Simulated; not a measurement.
# Hf4Pb2CdSe9, PBEsol: a self-consistent calculation at fixed positions

Program: an electronic-structure code (development build), plane waves with its own PAW datasets. The cell is a known structure type with other elements put in, then strained and with its atoms displaced. It was generated, and needn't be a real material.

## Input

Lengths are in Å, energies in eV and positions fractional. Keys for the starting density, mixing and convergence are left out.

```yaml
crystal:
  lattice:
    - [0.008132, 4.101214, 0.108495]
    - [6.407641, -2.037271, -0.051978]
    - [2.526275, -0.398492, -15.770311]
  atoms:
    - { symbol: Hf, position: [0.714022, 0.45088, 0.902096] }
    - { symbol: Hf, position: [0.241617, 0.51209, 0.139614] }
    - { symbol: Hf, position: [0.435795, 0.673672, 0.561483] }
    - { symbol: Hf, position: [0.61637, 0.262298, 0.441887] }
    - { symbol: Pb, position: [0.038435, 0.090679, 0.691471] }
    - { symbol: Pb, position: [0.986129, 0.895611, 0.313302] }
    - { symbol: Cd, position: [0.965687, 0.023322, 0.997567] }
    - { symbol: Se, position: [0.617926, 0.232347, 0.024157] }
    - { symbol: Se, position: [0.458632, 0.748412, 0.972133] }
    - { symbol: Se, position: [0.068281, 0.217658, 0.816835] }
    - { symbol: Se, position: [0.993766, 0.791825, 0.146917] }
    - { symbol: Se, position: [0.039653, 0.038687, 0.482755] }
    - { symbol: Se, position: [0.678433, 0.419785, 0.606484] }
    - { symbol: Se, position: [0.349544, 0.632381, 0.375232] }
    - { symbol: Se, position: [0.373036, 0.853617, 0.726139] }
    - { symbol: Se, position: [0.589199, 0.197779, 0.272141] }
kpoints:
  mp_grid: { grid: [5, 3, 2], shift: [0.0, 0.0, 0.0] }
magnetization:
  spin_polarized: false
scf:
  occupations: { method: fermi_dirac, width: 0.0202 }
  lower_state_search: "off"
hamiltonian:
  pseudopotentials: { kind: paw }
  xc: pbesol
total_charge: 1
basis:
  ecutwfc: 420
```

## Result

- Free energy: -142917.1379 eV per cell, -8932.3211 eV per atom (its zero depends on the PAW datasets)
- Energy extrapolated to zero smearing: -142917.1306 eV per cell
- Valence electrons: 295
- k-points at the start of the run: 16
- Spin: not polarised

Electrons near each atom are the smooth valence density's integral over a sphere (radii in Å: Hf 1.40, Pb 1.40, Cd 1.40, Se 1.40). The spheres may overlap, only waves up to 11 Å⁻¹ are summed, and the values aren't ionic charges.

| Atom | Electrons |
|---|---|
| Hf 1 | 23.90 |
| Hf 2 | 23.68 |
| Hf 3 | 23.89 |
| Hf 4 | 23.84 |
| Pb 5 | 12.37 |
| Pb 6 | 12.02 |
| Cd 7 | 18.98 |
| Se 8 | 15.48 |
| Se 9 | 15.04 |
| Se 10 | 15.18 |
| Se 11 | 15.14 |
| Se 12 | 15.18 |
| Se 13 | 15.31 |
| Se 14 | 14.98 |
| Se 15 | 15.10 |
| Se 16 | 14.96 |

Long-wave Fourier components of the smooth valence density, as its integral over the cell times exp(-iG·r), in electrons:

| h k l | d, Å | Re | Im |
|---|---|---|---|
| 0 0 1 | 15.755 | 2.45 | -4.80 |
| 0 0 2 | 7.878 | 43.1 | 0.16 |
| 0 1 0 | 6.331 | -7.39 | -11.7 |
| 0 1 1 | 6.225 | 3.24 | 2.67 |
| 0 1 -1 | 5.577 | -12.1 | -4.27 |
| 0 1 2 | 5.367 | 21.7 | 5.50 |
| 0 0 3 | 5.252 | 5.55 | 1.06 |
| 0 1 -2 | 4.593 | -42.3 | -15.1 |
| 0 1 3 | 4.398 | 24.3 | -23.2 |
| 0 0 4 | 3.939 | 1.35 | 15.8 |
| 1 0 0 | 3.912 | -20.8 | 3.11 |
| 1 -1 0 | 3.884 | 1.95 | 2.78 |
| 1 -1 -1 | 3.860 | 10.2 | -7.29 |
| 1 0 -1 | 3.798 | 35.0 | 9.71 |

This state isn't known to be the ground state.
